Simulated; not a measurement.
# RbF3V, PBE0: a self-consistent calculation at fixed positions

Program: an electronic-structure code (development build), plane waves with its own PAW datasets. The cell matches entry 4344528 of the Crystallography Open Database, at 0.979 times its volume per atom.

## Input

Lengths are in Å, energies in eV and positions fractional. Keys for the starting density, mixing and convergence are left out.

```yaml
crystal:
  lattice:
    - [4.153011, 0.0, 0.0]
    - [0.0, 4.153011, 0.0]
    - [0.0, 0.0, 4.153011]
  atoms:
    - { symbol: Rb, position: [0.0, 0.0, 0.0] }
    - { symbol: F, position: [0.5, 0.5, 0.0] }
    - { symbol: F, position: [0.0, 0.5, 0.5] }
    - { symbol: F, position: [0.5, 0.0, 0.5] }
    - { symbol: V, position: [0.5, 0.5, 0.5], spin: 2.0 }
kpoints:
  mp_grid: { grid: [4, 4, 4], shift: [0, 0, 0] }
magnetization:
  spin_polarized: true
scf:
  occupations: { method: fermi_dirac, width: 0.1471 }
hamiltonian:
  pseudopotentials: { kind: paw }
  xc: pbe0
basis:
  ecutwfc: 420
```

## Result

- Free energy: -8612.4769 eV per cell, -1722.4954 eV per atom (its zero depends on the PAW datasets)
- Energy extrapolated to zero smearing: -8612.4769 eV per cell
- Valence electrons: 43
- k-points at the start of the run: 10
- Spin: collinear
- Total spin moment of the cell: about 3.0 μB

Electrons near each atom are the smooth valence density's integral over a sphere (radii in Å: Rb 1.40, F 0.96, V 1.40). The spheres may overlap, only waves up to 11 Å⁻¹ are summed, and the values aren't ionic charges. The spin moments are the program's own, from other spheres that don't overlap.

| Atom | Electrons | Spin moment, μB |
|---|---|---|
| Rb 1 | 7.49 | 0.00 |
| F 2 | 6.78 | 0.03 |
| F 3 | 6.78 | 0.03 |
| F 4 | 6.78 | 0.03 |
| V 5 | 12.28 | 2.27 |

Long-wave Fourier components of the smooth valence density, as its integral over the cell times exp(-iG·r), in electrons:

| h k l | d, Å | Re | Im |
|---|---|---|---|
| 0 0 1 | 4.153 | -10.5 | 0.00 |
| 0 1 0 | 4.153 | -10.5 | 0.00 |
| 1 0 0 | 4.153 | -10.5 | 0.00 |
| 0 1 1 | 2.937 | 6.84 | 0.00 |
| 0 1 -1 | 2.937 | 6.84 | 0.00 |
| 1 0 1 | 2.937 | 6.84 | 0.00 |
| 1 0 -1 | 2.937 | 6.84 | 0.00 |
| 1 1 0 | 2.937 | 6.84 | 0.00 |
| 1 -1 0 | 2.937 | 6.84 | 0.00 |
| 1 1 1 | 2.398 | 10.2 | 0.00 |
| 1 1 -1 | 2.398 | 10.2 | 0.00 |
| 1 -1 1 | 2.398 | 10.2 | 0.00 |
| 1 -1 -1 | 2.398 | 10.2 | 0.00 |
| 0 0 2 | 2.076 | 20.7 | 0.00 |

This state isn't known to be the ground state. A hybrid can settle in a wrong state on a partly filled d or f shell, so these values are doubtful.
